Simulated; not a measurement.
# Na6S8Sb2, r2SCAN: a self-consistent calculation at fixed positions

Program: an electronic-structure code (development build), plane waves with its own PAW datasets. The cell is a crystal's, with a point defect. It was generated, and needn't be a real material. It carries a charge of +1 e.

## Input

Lengths are in Å, energies in eV and positions fractional. Keys for the starting density, mixing and convergence are left out.

```yaml
crystal:
  lattice:
    - [7.264855, 0.051839, -0.069919]
    - [0.051839, 7.141826, -0.025608]
    - [-0.071132, -0.026052, 7.47161]
  atoms:
    - { symbol: Na, position: [0.965606, 0.45871, 0.050963] }
    - { symbol: Na, position: [0.503787, 0.974906, 0.923974] }
    - { symbol: Na, position: [0.498645, 0.974388, 0.414362] }
    - { symbol: S, position: [0.033789, 0.45517, 0.549713] }
    - { symbol: Na, position: [0.006051, 0.998603, 0.492468] }
    - { symbol: Na, position: [0.475278, 0.494609, 0.032637] }
    - { symbol: S, position: [0.191699, 0.154561, 0.151077] }
    - { symbol: S, position: [0.160197, 0.825332, 0.811605] }
    - { symbol: Na, position: [0.784147, 0.807495, 0.160522] }
    - { symbol: S, position: [0.847245, 0.209572, 0.835041] }
    - { symbol: S, position: [0.718932, 0.306158, 0.307789] }
    - { symbol: S, position: [0.6715, 0.66799, 0.670977] }
    - { symbol: S, position: [0.298839, 0.659115, 0.300244] }
    - { symbol: S, position: [0.308535, 0.278495, 0.683387] }
    - { symbol: Sb, position: [0.035595, 0.012284, 0.001604] }
    - { symbol: Sb, position: [0.500641, 0.490749, 0.546789] }
kpoints:
  mp_grid: { grid: [3, 3, 3], shift: [0.0, 0.5, 0.5] }
magnetization:
  spin_polarized: false
scf:
  occupations: { method: fermi_dirac, width: 0.044 }
  lower_state_search: "off"
hamiltonian:
  pseudopotentials: { kind: paw }
  xc: r2scan
total_charge: 1
basis:
  ecutwfc: 500
```

## Result

- Free energy: -29182.7264 eV per cell, -1823.9204 eV per atom (its zero depends on the PAW datasets)
- Energy extrapolated to zero smearing: -29182.7034 eV per cell
- Valence electrons: 131
- k-points at the start of the run: 14
- Spin: not polarised

Electrons near each atom are the smooth valence density's integral over a sphere (radii in Å: Na 1.40, S 1.32, Sb 1.40). The spheres may overlap, only waves up to 11 Å⁻¹ are summed, and the values aren't ionic charges.

| Atom | Electrons |
|---|---|
| Na 1 | 8.28 |
| Na 2 | 8.18 |
| Na 3 | 8.19 |
| S 4 | 4.90 |
| Na 5 | 8.13 |
| Na 6 | 8.21 |
| S 7 | 5.99 |
| S 8 | 5.50 |
| Na 9 | 8.30 |
| S 10 | 5.34 |
| S 11 | 5.11 |
| S 12 | 5.65 |
| S 13 | 5.15 |
| S 14 | 5.22 |
| Sb 15 | 14.14 |
| Sb 16 | 13.43 |

Long-wave Fourier components of the smooth valence density, as the integral over the cell of the density times exp(-iG·r), in electrons:

| h k l | d, Å | Re | Im |
|---|---|---|---|
| 0 0 1 | 7.470 | 7.63 | -2.18 |
| 1 0 0 | 7.263 | -0.86 | -0.95 |
| 0 1 0 | 7.141 | 4.78 | -1.23 |
| 1 0 -1 | 5.258 | 13.5 | 2.91 |
| 0 1 -1 | 5.180 | 9.47 | 1.86 |
| 1 0 1 | 5.159 | 21.2 | -1.62 |
| 0 1 1 | 5.144 | 15.5 | -2.14 |
| 1 1 0 | 5.129 | 14.9 | -9.79 |
| 1 -1 0 | 5.056 | 20.8 | 2.97 |
| 1 1 -1 | 4.265 | -6.15 | -8.60 |
| 1 -1 -1 | 4.204 | -3.38 | -2.55 |
| 1 1 1 | 4.192 | -2.36 | -0.38 |
| 1 -1 1 | 4.171 | 1.38 | 1.32 |
| 0 0 2 | 3.735 | 30.1 | -7.48 |

This state isn't known to be the ground state.
